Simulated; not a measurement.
# N2Al2, LDA: a self-consistent calculation at fixed positions

Program: an electronic-structure code (development build), plane waves with its own PAW datasets. The cell is strained, with displaced atoms. It was generated, and needn't be a real material.

## Input

Lengths are in Å, energies in eV and positions fractional. Keys for the starting density, mixing and convergence are left out.

```yaml
crystal:
  lattice:
    - [-1.919941, -0.026488, 1.944065]
    - [1.958512, -0.019335, 1.982636]
    - [0.007153, 3.959748, -0.045823]
  atoms:
    - { symbol: "N", position: [0.017667, 0.000872, 0.490743] }
    - { symbol: "N", position: [0.476363, 0.482242, 0.002758] }
    - { symbol: Al, position: [0.991656, 0.007603, 0.986707] }
    - { symbol: Al, position: [0.482606, 0.509869, 0.499771] }
kpoints:
  mp_grid: { grid: [7, 6, 5], shift: [0.5, 0.0, 0.5] }
magnetization:
  spin_polarized: false
scf:
  occupations: { method: fermi_dirac, width: 0.0567 }
  lower_state_search: "off"
hamiltonian:
  pseudopotentials: { kind: paw }
  xc: lda
basis:
  ecutwfc: 420
```

## Result

- Free energy: -1778.9870 eV per cell, -444.7467 eV per atom (its zero depends on the PAW datasets)
- Energy extrapolated to zero smearing: -1778.9870 eV per cell
- Valence electrons: 16
- k-points at the start of the run: 106
- Spin: not polarised

Electrons near each atom are the smooth valence density's integral over a sphere (radii in Å: N 1.02, Al 1.40). The spheres may overlap, only waves up to 11 Å⁻¹ are summed, and the values aren't ionic charges.

| Atom | Electrons |
|---|---|
| N 1 | 5.33 |
| N 2 | 5.33 |
| Al 3 | 3.99 |
| Al 4 | 4.01 |

Long-wave Fourier components of the smooth valence density, as its integral over the cell times exp(-iG·r), in electrons:

| h k l | d, Å | Re | Im |
|---|---|---|---|
| 0 0 1 | 3.959 | 0.00 | -0.22 |
| 0 1 0 | 2.787 | 0.02 | -0.40 |
| 1 0 0 | 2.732 | 0.02 | -0.91 |
| 0 1 -1 | 2.293 | -5.26 | -0.22 |
| 1 0 -1 | 2.269 | -5.15 | 0.02 |
| 0 1 1 | 2.264 | -5.20 | -0.41 |
| 1 0 1 | 2.229 | -5.09 | -0.17 |
| 0 0 2 | 1.980 | 4.07 | 0.16 |
| 1 1 0 | 1.963 | 3.90 | 0.29 |
| 1 -1 0 | 1.939 | 3.84 | -0.17 |
| 1 1 -1 | 1.775 | -0.04 | 0.78 |
| 1 -1 -1 | 1.744 | 0.02 | 0.38 |
| 1 1 1 | 1.742 | -0.05 | 0.49 |
| 1 -1 1 | 1.739 | 0.00 | 0.11 |

This state isn't known to be the ground state.
